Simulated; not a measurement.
# SiV4Se8, r2SCAN: a self-consistent calculation at fixed positions

Program: an electronic-structure code (development build), plane waves with its own PAW datasets. The cell is a known structure type with other elements put in, then strained and with its atoms displaced. It was generated, and needn't be a real material.

## Input

Lengths are in Å, energies in eV and positions fractional. Keys for the starting density, mixing and convergence are left out.

```yaml
crystal:
  lattice:
    - [0.078738, 5.0631, 5.02332]
    - [5.240007, 0.022551, 5.079507]
    - [5.19266, 5.071941, 0.069897]
  atoms:
    - { symbol: Si, position: [0.001445, 0.996084, 0.998144] }
    - { symbol: V, position: [0.602662, 0.594884, 0.615028] }
    - { symbol: V, position: [0.199124, 0.602525, 0.600691] }
    - { symbol: V, position: [0.597035, 0.605688, 0.198623] }
    - { symbol: V, position: [0.604435, 0.182266, 0.608546] }
    - { symbol: Se, position: [0.362759, 0.376174, 0.361556] }
    - { symbol: Se, position: [0.896138, 0.367617, 0.36032] }
    - { symbol: Se, position: [0.359675, 0.359629, 0.905391] }
    - { symbol: Se, position: [0.371622, 0.893706, 0.373305] }
    - { symbol: Se, position: [0.860872, 0.869849, 0.855532] }
    - { symbol: Se, position: [0.408477, 0.863467, 0.857869] }
    - { symbol: Se, position: [0.868965, 0.87064, 0.408085] }
    - { symbol: Se, position: [0.863855, 0.399612, 0.869669] }
kpoints:
  mp_grid: { grid: [3, 3, 3], shift: [0.5, 0.0, 0.5] }
magnetization:
  spin_polarized: false
scf:
  occupations: { method: gaussian, width: 0.176 }
  lower_state_search: "off"
hamiltonian:
  pseudopotentials: { kind: paw }
  xc: r2scan
basis:
  ecutwfc: 500
```

## Result

- Free energy: -56141.9340 eV per cell, -4318.6103 eV per atom (its zero depends on the PAW datasets)
- Energy extrapolated to zero smearing: -56141.8333 eV per cell
- Valence electrons: 184
- k-points at the start of the run: 14
- Spin: not polarised

Electrons near each atom are the smooth valence density's integral over a sphere (radii in Å: Si 1.40, V 1.40, Se 1.40). The spheres may overlap, only waves up to 11 Å⁻¹ are summed, and the values aren't ionic charges.

| Atom | Electrons |
|---|---|
| Si 1 | 3.30 |
| V 2 | 12.20 |
| V 3 | 12.29 |
| V 4 | 12.28 |
| V 5 | 12.26 |
| Se 6 | 15.16 |
| Se 7 | 15.20 |
| Se 8 | 15.19 |
| Se 9 | 15.22 |
| Se 10 | 15.12 |
| Se 11 | 15.14 |
| Se 12 | 15.12 |
| Se 13 | 15.11 |

Long-wave Fourier components of the smooth valence density, as its integral over the cell times exp(-iG·r), in electrons:

| h k l | d, Å | Re | Im |
|---|---|---|---|
| 1 1 1 | 5.933 | -22.7 | -11.9 |
| 0 1 0 | 5.899 | -20.3 | 10.2 |
| 0 0 1 | 5.826 | -21.1 | 11.4 |
| 1 0 0 | 5.813 | -21.7 | 10.2 |
| 0 1 1 | 5.176 | 0.36 | -0.21 |
| 1 0 1 | 5.056 | 1.05 | -0.63 |
| 1 1 0 | 5.015 | 3.39 | 0.12 |
| 1 2 1 | 3.647 | 4.95 | -0.61 |
| 1 1 2 | 3.628 | 6.09 | 1.29 |
| 1 -1 0 | 3.606 | 5.13 | 3.95 |
| 2 1 1 | 3.565 | 5.74 | -1.96 |
| 1 0 -1 | 3.558 | 6.60 | 0.97 |
| 0 1 -1 | 3.556 | 4.76 | -5.48 |
| 1 2 2 | 3.133 | 8.79 | -10.9 |

This state isn't known to be the ground state.
